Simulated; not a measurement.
# Er4Eu4Ge4, a composed functional: a self-consistent calculation at fixed positions

Program: an electronic-structure code (development build), plane waves with its own PAW datasets. The cell is a known structure type with other elements put in, at an estimated volume. It was generated, and needn't be a real material.

## Input

Lengths are in Å, energies in eV and positions fractional. Keys for the starting density, mixing and convergence are left out.

```yaml
crystal:
  lattice:
    - [8.05477727, 0.0, 0.0]
    - [0.0, 4.90683081, 0.0]
    - [0.0, 0.0, 9.1057457]
  atoms:
    - { symbol: Er, position: [0.1484, 0.25, 0.0731] }
    - { symbol: Er, position: [0.3516, 0.75, 0.5731] }
    - { symbol: Er, position: [0.6484, 0.25, 0.4269] }
    - { symbol: Er, position: [0.8516, 0.75, 0.9269] }
    - { symbol: Eu, position: [0.0214, 0.25, 0.6785] }
    - { symbol: Eu, position: [0.4786, 0.75, 0.1785] }
    - { symbol: Eu, position: [0.5214, 0.25, 0.8215] }
    - { symbol: Eu, position: [0.9786, 0.75, 0.3215] }
    - { symbol: Ge, position: [0.2655, 0.25, 0.3933] }
    - { symbol: Ge, position: [0.2345, 0.75, 0.8933] }
    - { symbol: Ge, position: [0.7655, 0.25, 0.1067] }
    - { symbol: Ge, position: [0.7345, 0.75, 0.6067] }
kpoints:
  mp_grid: { grid: [3, 4, 2], shift: [0.0, 0.0, 0.5] }
magnetization:
  spin_polarized: false
scf:
  occupations: { method: fermi_dirac }
  lower_state_search: "off"
hamiltonian:
  pseudopotentials: { kind: paw }
  xc: { exchange: { rpw86: 0.12, b88: 0.88 }, correlation: vwn5 }
basis:
  ecutwfc: 420
```

## Result

- Free energy: -101657.6175 eV per cell, -8471.4681 eV per atom (its zero depends on the PAW datasets)
- Energy extrapolated to zero smearing: -101655.7546 eV per cell
- Valence electrons: 212
- k-points at the start of the run: 6
- Spin: not polarised

Electrons near each atom are the smooth valence density's integral over a sphere (radii in Å: Er 1.40, Eu 1.40, Ge 1.40). The spheres may overlap, only waves up to 11 Å⁻¹ are summed, and the values aren't ionic charges.

| Atom | Electrons |
|---|---|
| Er 1 | 20.05 |
| Er 2 | 20.05 |
| Er 3 | 20.05 |
| Er 4 | 20.05 |
| Eu 5 | 14.74 |
| Eu 6 | 14.74 |
| Eu 7 | 14.74 |
| Eu 8 | 14.74 |
| Ge 9 | 12.96 |
| Ge 10 | 12.96 |
| Ge 11 | 12.96 |
| Ge 12 | 12.96 |

Long-wave Fourier components of the smooth valence density, as its integral over the cell times exp(-iG·r), in electrons:

| h k l | d, Å | Re | Im |
|---|---|---|---|
| 1 0 1 | 6.033 | 20.7 | 0.00 |
| 1 0 -1 | 6.033 | 20.7 | 0.00 |
| 0 0 2 | 4.553 | 22.4 | 0.00 |
| 0 1 1 | 4.320 | -15.2 | 0.00 |
| 0 1 -1 | 4.320 | 15.2 | 0.00 |
| 2 0 0 | 4.027 | -18.2 | 0.00 |
| 1 0 2 | 3.963 | -4.39 | 0.00 |
| 1 0 -2 | 3.963 | 4.39 | 0.00 |
| 1 1 1 | 3.807 | -10.6 | 0.00 |
| 1 1 -1 | 3.807 | -10.6 | 0.00 |
| 1 -1 1 | 3.807 | 10.6 | 0.00 |
| 1 -1 -1 | 3.807 | 10.6 | 0.00 |
| 2 0 1 | 3.683 | -11.7 | 0.00 |
| 2 0 -1 | 3.683 | 11.7 | 0.00 |

A later search on this cell and these settings reached a state 22 meV per atom lower, so the state above isn't the ground state.
